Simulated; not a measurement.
# KErTe2, a composed functional: a self-consistent calculation at fixed positions

Program: an electronic-structure code (development build), plane waves with its own PAW datasets. The cell is strained, with displaced atoms. It was generated, and needn't be a real material.

## Input

Lengths are in Å, energies in eV and positions fractional. Keys for the starting density, mixing and convergence are left out.

```yaml
crystal:
  lattice:
    - [2.070657, 3.883114, -0.125238]
    - [-2.194488, 3.954608, -0.14293]
    - [0.073734, -2.896596, 8.357295]
  atoms:
    - { symbol: K, position: [0.431175, 0.583169, 0.527346] }
    - { symbol: Er, position: [0.964142, 0.961288, 0.00868] }
    - { symbol: Te, position: [0.251397, 0.307294, 0.824498] }
    - { symbol: Te, position: [0.684324, 0.803152, 0.180388] }
kpoints:
  mp_grid: { grid: [5, 5, 2], shift: [0.5, 0.0, 0.0] }
magnetization:
  spin_polarized: false
scf:
  occupations: { method: fermi_dirac }
  lower_state_search: standard
hamiltonian:
  pseudopotentials: { kind: paw }
  xc: { exchange: r2scan, correlation: pbe }
basis:
  ecutwfc: 500
```

## Result

- Free energy: -27630.9688 eV per cell, -6907.7422 eV per atom (its zero depends on the PAW datasets)
- Energy extrapolated to zero smearing: -27630.7869 eV per cell
- Valence electrons: 63
- k-points at the start of the run: 26
- Spin: not polarised

Electrons near each atom are the smooth valence density's integral over a sphere (radii in Å: K 1.40, Er 1.40, Te 1.40). The spheres may overlap, only waves up to 11 Å⁻¹ are summed, and the values aren't ionic charges.

| Atom | Electrons |
|---|---|
| K 1 | 7.82 |
| Er 2 | 20.12 |
| Te 3 | 14.34 |
| Te 4 | 14.33 |

Long-wave Fourier components of the smooth valence density, as its integral over the cell times exp(-iG·r), in electrons:

| h k l | d, Å | Re | Im |
|---|---|---|---|
| 0 0 1 | 8.253 | 25.5 | 0.06 |
| 0 0 2 | 4.127 | 8.11 | -3.53 |
| 1 1 -1 | 3.904 | 3.13 | 8.56 |
| 0 1 0 | 3.729 | 10.4 | 7.05 |
| 0 1 -1 | 3.668 | 2.10 | 9.30 |
| 1 1 0 | 3.658 | -0.99 | 9.93 |
| 1 0 0 | 3.639 | 5.89 | 0.22 |
| 1 0 -1 | 3.566 | -0.45 | 3.18 |
| 1 1 -2 | 3.413 | 34.8 | 8.10 |
| 0 1 1 | 3.181 | 35.4 | -6.84 |
| 1 0 1 | 3.135 | 34.9 | 6.75 |
| 0 1 -2 | 3.070 | -5.49 | 10.7 |
| 1 0 -2 | 2.999 | -1.66 | -1.56 |
| 1 1 1 | 2.972 | -3.21 | 9.01 |

This state isn't known to be the ground state.
